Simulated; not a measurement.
# TaCuN2, r2SCAN: a self-consistent calculation at fixed positions

Program: an electronic-structure code (development build), plane waves with its own PAW datasets. The cell matches entry 4030363 of the Crystallography Open Database, at 1.018 times its volume per atom.

## Input

Lengths are in Å, energies in eV and positions fractional. Keys for the starting density, mixing and convergence are left out.

```yaml
crystal:
  lattice:
    - [3.154863, 0.0, 0.0]
    - [-1.577431, 2.732196, 0.0]
    - [0.0, -1.82146, 5.847633]
  atoms:
    - { symbol: Ta, position: [0.5, 0.0, 0.5] }
    - { symbol: Cu, position: [0.0, 0.0, 0.0] }
    - { symbol: "N", position: [0.119, 0.238, 0.357] }
    - { symbol: "N", position: [0.881, 0.762, 0.643] }
kpoints:
  mp_grid: { grid: [7, 7, 3], shift: [0.0, 0.5, 0.5] }
magnetization:
  spin_polarized: false
scf:
  occupations: { method: fermi_dirac, width: 0.0798 }
  lower_state_search: "off"
hamiltonian:
  pseudopotentials: { kind: paw }
  xc: r2scan
basis:
  ecutwfc: 500
```

## Result

- Free energy: -17346.5436 eV per cell, -4336.6359 eV per atom (its zero depends on the PAW datasets)
- Energy extrapolated to zero smearing: -17346.5436 eV per cell
- Valence electrons: 42
- k-points at the start of the run: 44
- Spin: not polarised

Electrons near each atom are the smooth valence density's integral over a sphere (radii in Å: Ta 1.40, Cu 1.40, N 1.02). The spheres may overlap, only waves up to 11 Å⁻¹ are summed, and the values aren't ionic charges.

| Atom | Electrons |
|---|---|
| Ta 1 | 12.08 |
| Cu 2 | 18.33 |
| N 3 | 5.23 |
| N 4 | 5.23 |

Long-wave Fourier components of the smooth valence density, as its integral over the cell times exp(-iG·r), in electrons:

| h k l | d, Å | Re | Im |
|---|---|---|---|
| 0 0 1 | 5.848 | 1.32 | 0.00 |
| 0 0 2 | 2.924 | 19.2 | 0.00 |
| 0 1 -1 | 2.700 | 12.9 | 0.00 |
| 1 0 0 | 2.700 | 12.9 | 0.00 |
| 1 -1 0 | 2.700 | 12.9 | 0.00 |
| 1 0 -1 | 2.609 | 19.5 | 0.00 |
| 1 -1 1 | 2.609 | 19.5 | 0.00 |
| 0 1 0 | 2.609 | 19.5 | 0.00 |
| 1 -1 -1 | 2.319 | 12.0 | 0.00 |
| 0 1 -2 | 2.319 | 12.0 | 0.00 |
| 1 0 1 | 2.319 | 12.0 | 0.00 |
| 1 0 -2 | 2.156 | 4.03 | 0.00 |
| 1 -1 2 | 2.156 | 4.03 | 0.00 |
| 0 1 1 | 2.156 | 4.03 | 0.00 |

This state isn't known to be the ground state.
